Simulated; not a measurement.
# ONSGeCH7, PBE: a self-consistent calculation at fixed positions

Program: an electronic-structure code (development build), plane waves with its own PAW datasets. The system is an isolated atom, molecule or cluster in a periodic box.

## Input

Lengths are in Å, energies in eV and positions fractional. Keys for the starting density, mixing and convergence are left out.

```yaml
crystal:
  lattice:
    - [10.926594, 0.0, 0.0]
    - [0.0, 12.629193, 0.0]
    - [0.0, 0.0, 11.44854]
  atoms:
    - { symbol: O, position: [0.466142445, 0.380481069, 0.621460283] }
    - { symbol: "N", position: [0.516737127, 0.356875068, 0.51373294] }
    - { symbol: S, position: [0.633204998, 0.451154904, 0.491667245] }
    - { symbol: Ge, position: [0.545176317, 0.602689044, 0.532468824] }
    - { symbol: C, position: [0.420263041, 0.37810651, 0.430184749] }
    - { symbol: H, position: [0.414080855, 0.318793666, 0.638322458] }
    - { symbol: H, position: [0.445058226, 0.626716988, 0.442397629] }
    - { symbol: H, position: [0.488043107, 0.593120046, 0.657825384] }
    - { symbol: H, position: [0.641480246, 0.689813946, 0.535150174] }
    - { symbol: H, position: [0.463675256, 0.376651734, 0.342174616] }
    - { symbol: H, position: [0.358519754, 0.310186054, 0.428715025] }
    - { symbol: H, position: [0.375898616, 0.450211692, 0.439214271] }
kpoints:
  mp_grid: { grid: [1, 1, 1], shift: [0.0, 0.0, 0.0] }
magnetization:
  spin_polarized: false
scf:
  occupations: { method: fermi_dirac }
  lower_state_search: "off"
hamiltonian:
  pseudopotentials: { kind: paw }
  xc: pbe
basis:
  ecutwfc: 420
```

## Result

- Free energy: -6507.7726 eV per cell, -542.3144 eV per atom (its zero depends on the PAW datasets)
- Energy extrapolated to zero smearing: -6507.7726 eV per cell
- Valence electrons: 42
- k-points at the start of the run: 1
- Spin: not polarised

Electrons near each atom are the smooth valence density's integral over a sphere (radii in Å: O 0.95, N 1.02, S 1.32, Ge 1.40, C 1.06, H 0.66). The spheres may overlap, only waves up to 11 Å⁻¹ are summed, and the values aren't ionic charges.

| Atom | Electrons |
|---|---|
| O 1 | 5.98 |
| N 2 | 5.46 |
| S 3 | 5.62 |
| Ge 4 | 13.56 |
| C 5 | 4.80 |
| H 6 | 1.02 |
| H 7 | 0.69 |
| H 8 | 0.67 |
| H 9 | 0.69 |
| H 10 | 0.85 |
| H 11 | 0.88 |
| H 12 | 0.95 |

Long-wave Fourier components of the smooth valence density, as its integral over the cell times exp(-iG·r), in electrons:

| h k l | d, Å | Re | Im |
|---|---|---|---|
| 0 1 0 | 12.629 | -30.8 | -4.67 |
| 0 0 1 | 11.448 | -36.7 | 5.14 |
| 1 0 0 | 10.927 | -36.1 | 3.81 |
| 0 1 1 | 8.482 | 26.5 | -0.78 |
| 0 1 -1 | 8.482 | 27.6 | 6.66 |
| 1 1 0 | 8.263 | 22.0 | -0.03 |
| 1 -1 0 | 8.263 | 30.7 | -7.33 |
| 1 0 1 | 7.904 | 30.4 | -9.57 |
| 1 0 -1 | 7.904 | 32.6 | 0.87 |
| 1 1 1 | 6.700 | -18.5 | 5.17 |
| 1 1 -1 | 6.700 | -20.3 | -1.47 |
| 1 -1 1 | 6.700 | -26.2 | 10.4 |
| 1 -1 -1 | 6.700 | -27.3 | 1.81 |
| 0 2 0 | 6.315 | 6.38 | 4.64 |

This state isn't known to be the ground state.
